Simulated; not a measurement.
# Tl2Be4, r2SCAN: a self-consistent calculation at fixed positions

Program: an electronic-structure code (development build), plane waves with its own PAW datasets. The cell is a known structure type with other elements put in, then strained and with its atoms displaced. It was generated, and needn't be a real material.

## Input

Lengths are in Å, energies in eV and positions fractional. Keys for the starting density, mixing and convergence are left out.

```yaml
crystal:
  lattice:
    - [0.106188, 3.458623, 3.529541]
    - [3.277529, 0.078703, 3.557026]
    - [3.279694, 3.488273, 0.076538]
  atoms:
    - { symbol: Tl, position: [0.943575, 0.981515, 0.008904] }
    - { symbol: Tl, position: [0.238033, 0.257489, 0.230981] }
    - { symbol: Be, position: [0.638289, 0.621454, 0.627648] }
    - { symbol: Be, position: [0.105902, 0.674877, 0.595086] }
    - { symbol: Be, position: [0.574146, 0.639827, 0.113318] }
    - { symbol: Be, position: [0.617531, 0.076218, 0.671293] }
kpoints:
  mp_grid: { grid: [5, 5, 5], shift: [0.5, 0.0, 0.5] }
magnetization:
  spin_polarized: false
scf:
  occupations: { method: fermi_dirac }
  lower_state_search: "off"
hamiltonian:
  pseudopotentials: { kind: paw }
  xc: r2scan
basis:
  ecutwfc: 500
```

## Result

- Free energy: -23285.2007 eV per cell, -3880.8668 eV per atom (its zero depends on the PAW datasets)
- Energy extrapolated to zero smearing: -23285.1715 eV per cell
- Valence electrons: 34
- k-points at the start of the run: 63
- Spin: not polarised

Electrons near each atom are the smooth valence density's integral over a sphere (radii in Å: Tl 1.40, Be 1.31). The spheres may overlap, only waves up to 11 Å⁻¹ are summed, and the values aren't ionic charges.

| Atom | Electrons |
|---|---|
| Tl 1 | 11.64 |
| Tl 2 | 11.62 |
| Be 3 | 1.89 |
| Be 4 | 1.95 |
| Be 5 | 1.94 |
| Be 6 | 2.00 |

Long-wave Fourier components of the smooth valence density, as its integral over the cell times exp(-iG·r), in electrons:

| h k l | d, Å | Re | Im |
|---|---|---|---|
| 1 1 1 | 4.007 | 5.74 | 10.6 |
| 0 0 1 | 3.889 | 8.55 | -7.66 |
| 0 1 0 | 3.883 | 7.38 | -5.83 |
| 1 0 0 | 3.837 | 7.35 | -4.41 |
| 1 1 0 | 3.503 | -0.87 | 3.37 |
| 1 0 1 | 3.433 | -1.09 | 0.72 |
| 0 1 1 | 3.223 | -0.12 | -0.07 |
| 2 1 1 | 2.468 | 9.22 | 5.22 |
| 0 1 -1 | 2.436 | 10.6 | -0.23 |
| 1 2 1 | 2.409 | 9.80 | 3.04 |
| 1 1 2 | 2.388 | 9.94 | 3.13 |
| 1 0 -1 | 2.337 | 9.62 | 1.79 |
| 1 -1 0 | 2.313 | 9.76 | 1.86 |
| 2 2 1 | 2.125 | 3.44 | -1.01 |

This state isn't known to be the ground state.
